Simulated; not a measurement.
# KCrF6Cs2, r2SCAN +U: a self-consistent calculation at fixed positions

Program: an electronic-structure code (development build), plane waves with its own PAW datasets. The cell is a slab in vacuum. It was generated, and needn't be a real material.

## Input

Lengths are in Å, energies in eV and positions fractional. Keys for the starting density, mixing and convergence are left out.

```yaml
crystal:
  lattice:
    - [6.254287, 0.0, 0.0]
    - [2.949588, 5.567765, 0.0]
    - [0.0, 0.0, 21.54570329]
  atoms:
    - { symbol: K, position: [0.661813, 0.596827, 0.47762043] }
    - { symbol: Cr, position: [0.335387, 0.268776, 0.60548979] }
    - { symbol: F, position: [0.432327, 0.47381, 0.54698849] }
    - { symbol: F, position: [0.860685, 0.214721, 0.40591248] }
    - { symbol: F, position: [0.837529, 0.820241, 0.41131079] }
    - { symbol: F, position: [0.463336, 0.013229, 0.53927822] }
    - { symbol: F, position: [0.329098, 0.791142, 0.39451021] }
    - { symbol: F, position: [0.014851, 0.383896, 0.55231727] }
    - { symbol: Cs, position: [0.293789, 0.299071, 0.41547231] }
    - { symbol: Cs, position: [0.976686, 0.941167, 0.52717881] }
kpoints:
  mp_grid: { grid: [3, 3, 1], shift: [0.5, 0.0, 0.0] }
magnetization:
  spin_polarized: true
scf:
  occupations: { method: fermi_dirac }
hamiltonian:
  pseudopotentials: { kind: paw }
  xc: r2scan
  hubbard:
    projectors: all-electron-ortho-atomic
    sites: [{ species: Cr, l: d, u_eff: 3.24 }]
efield:
  axis: 3
  dipole_correction: true
basis:
  ecutwfc: 500
```

## Result

- Free energy: -21157.8609 eV per cell, -2115.7861 eV per atom (its zero depends on the PAW datasets)
- Energy extrapolated to zero smearing: -21157.7815 eV per cell
- Valence electrons: 83
- k-points at the start of the run: 5
- Spin: collinear
- Total spin moment of the cell: about 5.4 μB

Electrons near each atom are the smooth valence density's integral over a sphere (radii in Å: K 1.40, Cr 1.40, F 0.96, Cs 1.40). The spheres may overlap, only waves up to 11 Å⁻¹ are summed, and the values aren't ionic charges. The spin moments are the program's own, from other spheres that don't overlap.

| Atom | Electrons | Spin moment, μB |
|---|---|---|
| K 1 | 7.90 | 0.00 |
| Cr 2 | 12.81 | 3.14 |
| F 3 | 6.71 | 0.00 |
| F 4 | 6.54 | 0.40 |
| F 5 | 6.55 | 0.38 |
| F 6 | 6.70 | -0.04 |
| F 7 | 6.53 | 0.42 |
| F 8 | 6.70 | 0.00 |
| Cs 9 | 6.68 | 0.00 |
| Cs 10 | 6.68 | 0.00 |

Eigenvalues of the Hubbard occupation matrices (spin up; spin down):

- Cr 2 3d: 0.16 0.98 0.98 0.98 0.99; 0.03 0.03 0.03 0.06 0.08

Long-wave Fourier components of the smooth valence density, as its integral over the cell times exp(-iG·r), in electrons:

| h k l | d, Å | Re | Im |
|---|---|---|---|
| 0 0 1 | 21.546 | -73.2 | -1.80 |
| 0 0 2 | 10.773 | 47.8 | 1.91 |
| 0 0 3 | 7.182 | -16.6 | 0.70 |
| 0 1 0 | 5.568 | -2.33 | -11.4 |
| 1 0 0 | 5.527 | -6.77 | -8.97 |
| 0 1 1 | 5.391 | 12.5 | 5.59 |
| 0 1 -1 | 5.391 | -7.39 | 12.4 |
| 0 0 4 | 5.386 | -9.55 | -5.85 |
| 1 1 0 | 5.378 | -8.75 | 3.02 |
| 1 0 1 | 5.353 | 13.3 | 1.53 |
| 1 0 -1 | 5.353 | -1.75 | 11.1 |
| 1 1 1 | 5.218 | 2.13 | -10.1 |
| 1 1 -1 | 5.218 | 12.6 | 6.57 |
| 0 1 2 | 4.946 | -18.9 | 2.58 |

This state isn't known to be the ground state.
